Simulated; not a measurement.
# V3As, PBE: a self-consistent calculation at fixed positions

Program: an electronic-structure code (development build), plane waves with its own PAW datasets. The cell is a known structure type with other elements put in, at an estimated volume. It was generated, and needn't be a real material.

## Input

Lengths are in Å, energies in eV and positions fractional. Keys for the starting density, mixing and convergence are left out.

```yaml
crystal:
  lattice:
    - [4.027184, 0.0, 0.0]
    - [0.0, 4.027184, 0.0]
    - [0.0, 0.0, 4.027184]
  atoms:
    - { symbol: V, position: [0.0, 0.5, 0.5] }
    - { symbol: V, position: [0.5, 0.0, 0.5] }
    - { symbol: V, position: [0.5, 0.5, 0.0] }
    - { symbol: As, position: [0.0, 0.0, 0.0] }
kpoints:
  mp_grid: { grid: [5, 5, 5], shift: [0.5, 0.5, 0.5] }
magnetization:
  spin_polarized: false
scf:
  occupations: { method: fermi_dirac }
  lower_state_search: "off"
hamiltonian:
  pseudopotentials: { kind: paw }
  xc: pbe
basis:
  ecutwfc: 420
```

## Result

- Free energy: -13593.5983 eV per cell, -3398.3996 eV per atom (its zero depends on the PAW datasets)
- Energy extrapolated to zero smearing: -13593.5586 eV per cell
- Valence electrons: 54
- k-points at the start of the run: 10
- Spin: not polarised

Electrons near each atom are the smooth valence density's integral over a sphere (radii in Å: V 1.40, As 1.40). The spheres may overlap, only waves up to 11 Å⁻¹ are summed, and the values aren't ionic charges.

| Atom | Electrons |
|---|---|
| V 1 | 12.04 |
| V 2 | 12.04 |
| V 3 | 12.04 |
| As 4 | 14.13 |

Long-wave Fourier components of the smooth valence density, as its integral over the cell times exp(-iG·r), in electrons:

| h k l | d, Å | Re | Im |
|---|---|---|---|
| 0 0 1 | 4.027 | 1.72 | 0.00 |
| 0 1 0 | 4.027 | 1.72 | 0.00 |
| 1 0 0 | 4.027 | 1.72 | 0.00 |
| 0 1 1 | 2.848 | 1.76 | 0.00 |
| 0 1 -1 | 2.848 | 1.76 | 0.00 |
| 1 0 1 | 2.848 | 1.76 | 0.00 |
| 1 0 -1 | 2.848 | 1.76 | 0.00 |
| 1 1 0 | 2.848 | 1.76 | 0.00 |
| 1 -1 0 | 2.848 | 1.76 | 0.00 |
| 1 1 1 | 2.325 | 28.2 | 0.00 |
| 1 1 -1 | 2.325 | 28.2 | 0.00 |
| 1 -1 1 | 2.325 | 28.2 | 0.00 |
| 1 -1 -1 | 2.325 | 28.2 | 0.00 |
| 0 0 2 | 2.014 | 24.3 | 0.00 |

This state isn't known to be the ground state.
